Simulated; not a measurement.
# S4Br4Sb4, a composed functional: a self-consistent calculation at fixed positions

Program: an electronic-structure code (development build), plane waves with its own PAW datasets. The cell is a known structure type with other elements put in, at an estimated volume, with no exact symmetry. It was generated, and needn't be a real material.

## Input

Lengths are in Å, energies in eV and positions fractional. Keys for the starting density, mixing and convergence are left out.

```yaml
crystal:
  lattice:
    - [8.23858283, 0.00040094, -0.00046446]
    - [0.00047438, 9.7375695, -0.00193722]
    - [-0.0002233, -0.00078898, 3.96727858]
  atoms:
    - { symbol: S, position: [0.832686, 0.101602, 0.282497] }
    - { symbol: S, position: [0.18145, 0.938672, 0.754777] }
    - { symbol: S, position: [0.331173, 0.412249, 0.235808] }
    - { symbol: S, position: [0.685076, 0.594048, 0.726006] }
    - { symbol: Br, position: [0.501344, 0.839215, 0.211047] }
    - { symbol: Br, position: [0.484066, 0.176186, 0.722839] }
    - { symbol: Br, position: [0.02571, 0.643826, 0.288597] }
    - { symbol: Br, position: [0.992782, 0.346003, 0.731173] }
    - { symbol: Sb, position: [0.106626, 0.134278, 0.290488] }
    - { symbol: Sb, position: [0.861623, 0.843414, 0.778479] }
    - { symbol: Sb, position: [0.632592, 0.325699, 0.279454] }
    - { symbol: Sb, position: [0.383722, 0.666175, 0.768024] }
kpoints:
  mp_grid: { grid: [3, 2, 5], shift: [0.5, 0.5, 0.0] }
magnetization:
  spin_polarized: false
scf:
  occupations: { method: fermi_dirac }
  lower_state_search: "off"
hamiltonian:
  pseudopotentials: { kind: paw }
  xc: { exchange: r2scan, correlation: pbe }
basis:
  ecutwfc: 500
```

## Result

- Free energy: -40789.7064 eV per cell, -3399.1422 eV per atom (its zero depends on the PAW datasets)
- Energy extrapolated to zero smearing: -40789.7015 eV per cell
- Valence electrons: 112
- k-points at the start of the run: 15
- Spin: not polarised

Electrons near each atom are the smooth valence density's integral over a sphere (radii in Å: S 1.32, Br 1.40, Sb 1.40). The spheres may overlap, only waves up to 11 Å⁻¹ are summed, and the values aren't ionic charges.

| Atom | Electrons |
|---|---|
| S 1 | 5.41 |
| S 2 | 5.20 |
| S 3 | 5.14 |
| S 4 | 5.20 |
| Br 5 | 6.13 |
| Br 6 | 6.12 |
| Br 7 | 5.99 |
| Br 8 | 6.07 |
| Sb 9 | 12.93 |
| Sb 10 | 12.60 |
| Sb 11 | 12.76 |
| Sb 12 | 12.74 |

Long-wave Fourier components of the smooth valence density, as its integral over the cell times exp(-iG·r), in electrons:

| h k l | d, Å | Re | Im |
|---|---|---|---|
| 0 1 0 | 9.738 | 2.39 | -0.77 |
| 1 0 0 | 8.239 | 0.34 | 1.60 |
| 1 1 0 | 6.290 | 16.8 | -2.40 |
| 1 -1 0 | 6.289 | 13.8 | 1.29 |
| 0 2 0 | 4.869 | -18.3 | -2.48 |
| 1 2 0 | 4.192 | -9.34 | -7.35 |
| 1 -2 0 | 4.191 | 22.7 | -2.35 |
| 2 0 0 | 4.119 | 8.54 | 0.78 |
| 0 0 1 | 3.967 | -3.60 | 0.44 |
| 2 1 0 | 3.794 | -25.8 | -3.08 |
| 2 -1 0 | 3.794 | 25.3 | 0.81 |
| 0 1 -1 | 3.675 | 27.6 | 8.07 |
| 0 1 1 | 3.674 | -27.0 | 5.97 |
| 1 0 -1 | 3.575 | -2.26 | 1.44 |

This state isn't known to be the ground state.
